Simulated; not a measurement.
# PSi, HSE06: a self-consistent calculation at fixed positions

Program: an electronic-structure code (development build), plane waves with its own PAW datasets. The cell matches entry 1541640 of the Crystallography Open Database, at 1.021 times its volume per atom.

## Input

Lengths are in Å, energies in eV and positions fractional. Keys for the starting density, mixing and convergence are left out.

```yaml
crystal:
  lattice:
    - [0.0, 2.63885, 2.63885]
    - [2.63885, 0.0, 2.63885]
    - [2.63885, 2.63885, 0.0]
  atoms:
    - { symbol: P, position: [0.25, 0.25, 0.25] }
    - { symbol: Si, position: [0.0, 0.0, 0.0] }
kpoints:
  mp_grid: { grid: [4, 4, 4], shift: [0, 0, 0] }
magnetization:
  spin_polarized: false
scf:
  occupations: { method: methfessel_paxton, width: 0.1052 }
hamiltonian:
  pseudopotentials: { kind: paw }
  xc: hse06
basis:
  ecutwfc: 420
```

## Result

The hybrid ran on the mesh above. Its free energy and density were then corrected to a 6×6×6 mesh, by adding the change that a PBE run showed between the two meshes.

- Free energy: -1391.9336 eV per cell, -695.9668 eV per atom (its zero depends on the PAW datasets)
- Valence electrons: 9
- k-points at the start of the run: 8
- Spin: not polarised

Electrons near each atom are the smooth valence density's integral over a sphere (radii in Å: P 1.39, Si 1.40). The spheres may overlap, only waves up to 11 Å⁻¹ are summed, and the values aren't ionic charges.

| Atom | Electrons |
|---|---|
| P 1 | 4.86 |
| Si 2 | 3.63 |

Long-wave Fourier components of the smooth valence density, as the integral over the cell of the density times exp(-iG·r), in electrons:

| h k l | d, Å | Re | Im |
|---|---|---|---|
| 0 0 1 | 3.047 | 1.07 | -1.82 |
| 0 1 0 | 3.047 | 1.07 | -1.82 |
| 1 0 0 | 3.047 | 1.07 | -1.82 |
| 1 1 1 | 3.047 | 1.07 | 1.82 |
| 0 1 1 | 2.639 | -0.61 | 0.00 |
| 1 0 1 | 2.639 | -0.61 | 0.00 |
| 1 1 0 | 2.639 | -0.61 | 0.00 |
| 1 2 1 | 1.866 | 0.08 | 0.00 |
| 2 1 1 | 1.866 | 0.08 | 0.00 |
| 0 1 -1 | 1.866 | 0.08 | 0.00 |
| 1 0 -1 | 1.866 | 0.08 | 0.00 |
| 1 1 2 | 1.866 | 0.08 | 0.00 |
| 1 -1 0 | 1.866 | 0.08 | 0.00 |
| 0 1 2 | 1.591 | -0.24 | -0.21 |

This state isn't known to be the ground state.
